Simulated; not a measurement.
# SbEu, PBE: a self-consistent calculation at fixed positions

Program: an electronic-structure code (development build), plane waves with its own PAW datasets. The cell is a known structure type with other elements put in, then strained and with its atoms displaced. It was generated, and needn't be a real material.

## Input

Lengths are in Å, energies in eV and positions fractional. Keys for the starting density, mixing and convergence are left out.

```yaml
crystal:
  lattice:
    - [0.120875, 3.427115, 3.395195]
    - [3.332042, 0.188402, 3.327668]
    - [3.296737, 3.324282, 0.223707]
  atoms:
    - { symbol: Sb, position: [0.063037, 0.022585, 0.983839] }
    - { symbol: Eu, position: [0.439713, 0.545246, 0.54229] }
kpoints:
  mp_grid: { grid: [5, 5, 5], shift: [0.0, 0.5, 0.0] }
magnetization:
  spin_polarized: false
scf:
  occupations: { method: fermi_dirac }
  lower_state_search: "off"
hamiltonian:
  pseudopotentials: { kind: paw }
  xc: pbe
basis:
  ecutwfc: 420
```

## Result

- Free energy: -15246.0245 eV per cell, -7623.0122 eV per atom (its zero depends on the PAW datasets)
- Energy extrapolated to zero smearing: -15245.5881 eV per cell
- Valence electrons: 32
- k-points at the start of the run: 63
- Spin: not polarised

Electrons near each atom are the smooth valence density's integral over a sphere (radii in Å: Sb 1.40, Eu 1.40). The spheres may overlap, only waves up to 11 Å⁻¹ are summed, and the values aren't ionic charges.

| Atom | Electrons |
|---|---|
| Sb 1 | 13.22 |
| Eu 2 | 14.70 |

Long-wave Fourier components of the smooth valence density, as its integral over the cell times exp(-iG·r), in electrons:

| h k l | d, Å | Re | Im |
|---|---|---|---|
| 1 1 1 | 3.970 | -1.73 | -2.63 |
| 1 0 0 | 3.780 | -0.85 | -8.37 |
| 0 1 0 | 3.678 | -0.49 | 1.69 |
| 0 0 1 | 3.623 | -0.49 | 3.98 |
| 1 0 1 | 3.271 | 19.4 | -1.62 |
| 0 1 1 | 3.251 | 18.2 | -5.72 |
| 1 1 0 | 3.237 | 18.3 | -3.90 |
| 2 1 1 | 2.409 | 12.3 | -3.70 |
| 1 2 1 | 2.349 | 12.5 | -7.07 |
| 1 1 2 | 2.333 | 13.2 | -5.40 |
| 1 -1 0 | 2.280 | 12.2 | 2.73 |
| 1 0 -1 | 2.242 | 11.5 | 1.06 |
| 0 1 -1 | 2.206 | 13.2 | -1.70 |
| 2 1 2 | 2.042 | -1.76 | -3.58 |

This state isn't known to be the ground state.
